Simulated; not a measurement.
# Pd3Tm, PBE: a self-consistent calculation at fixed positions

Program: an electronic-structure code (development build), plane waves with its own PAW datasets. The cell matches entry 1522421 of the Crystallography Open Database, at 1.012 times its volume per atom.

## Input

Lengths are in Å, energies in eV and positions fractional. Keys for the starting density, mixing and convergence are left out.

```yaml
crystal:
  lattice:
    - [4.070503, 0.0, 0.0]
    - [0.0, 4.070503, 0.0]
    - [0.0, 0.0, 4.070503]
  atoms:
    - { symbol: Pd, position: [0.0, 0.5, 0.5] }
    - { symbol: Pd, position: [0.5, 0.0, 0.5] }
    - { symbol: Pd, position: [0.5, 0.5, 0.0] }
    - { symbol: Tm, position: [0.0, 0.0, 0.0] }
kpoints:
  mp_grid: { grid: [5, 5, 5], shift: [0.0, 0.0, 0.0] }
magnetization:
  spin_polarized: false
scf:
  occupations: { method: fermi_dirac }
  lower_state_search: "off"
hamiltonian:
  pseudopotentials: { kind: paw }
  xc: pbe
basis:
  ecutwfc: 420
```

## Result

- Free energy: -33832.5841 eV per cell, -8458.1460 eV per atom (its zero depends on the PAW datasets)
- Energy extrapolated to zero smearing: -33832.3264 eV per cell
- Valence electrons: 77
- k-points at the start of the run: 10
- Spin: not polarised

Electrons near each atom are the smooth valence density's integral over a sphere (radii in Å: Pd 1.40, Tm 1.40). The spheres may overlap, only waves up to 11 Å⁻¹ are summed, and the values aren't ionic charges.

| Atom | Electrons |
|---|---|
| Pd 1 | 17.31 |
| Pd 2 | 17.31 |
| Pd 3 | 17.31 |
| Tm 4 | 21.07 |

Long-wave Fourier components of the smooth valence density, as its integral over the cell times exp(-iG·r), in electrons:

| h k l | d, Å | Re | Im |
|---|---|---|---|
| 0 0 1 | 4.071 | 4.14 | 0.00 |
| 0 1 0 | 4.071 | 4.14 | 0.00 |
| 1 0 0 | 4.071 | 4.14 | 0.00 |
| 0 1 1 | 2.878 | 4.09 | 0.00 |
| 0 1 -1 | 2.878 | 4.09 | 0.00 |
| 1 0 1 | 2.878 | 4.09 | 0.00 |
| 1 0 -1 | 2.878 | 4.09 | 0.00 |
| 1 1 0 | 2.878 | 4.09 | 0.00 |
| 1 -1 0 | 2.878 | 4.09 | 0.00 |
| 1 1 1 | 2.350 | 40.8 | 0.00 |
| 1 1 -1 | 2.350 | 40.8 | 0.00 |
| 1 -1 1 | 2.350 | 40.8 | 0.00 |
| 1 -1 -1 | 2.350 | 40.8 | 0.00 |
| 0 0 2 | 2.035 | 34.5 | 0.00 |

This state isn't known to be the ground state.
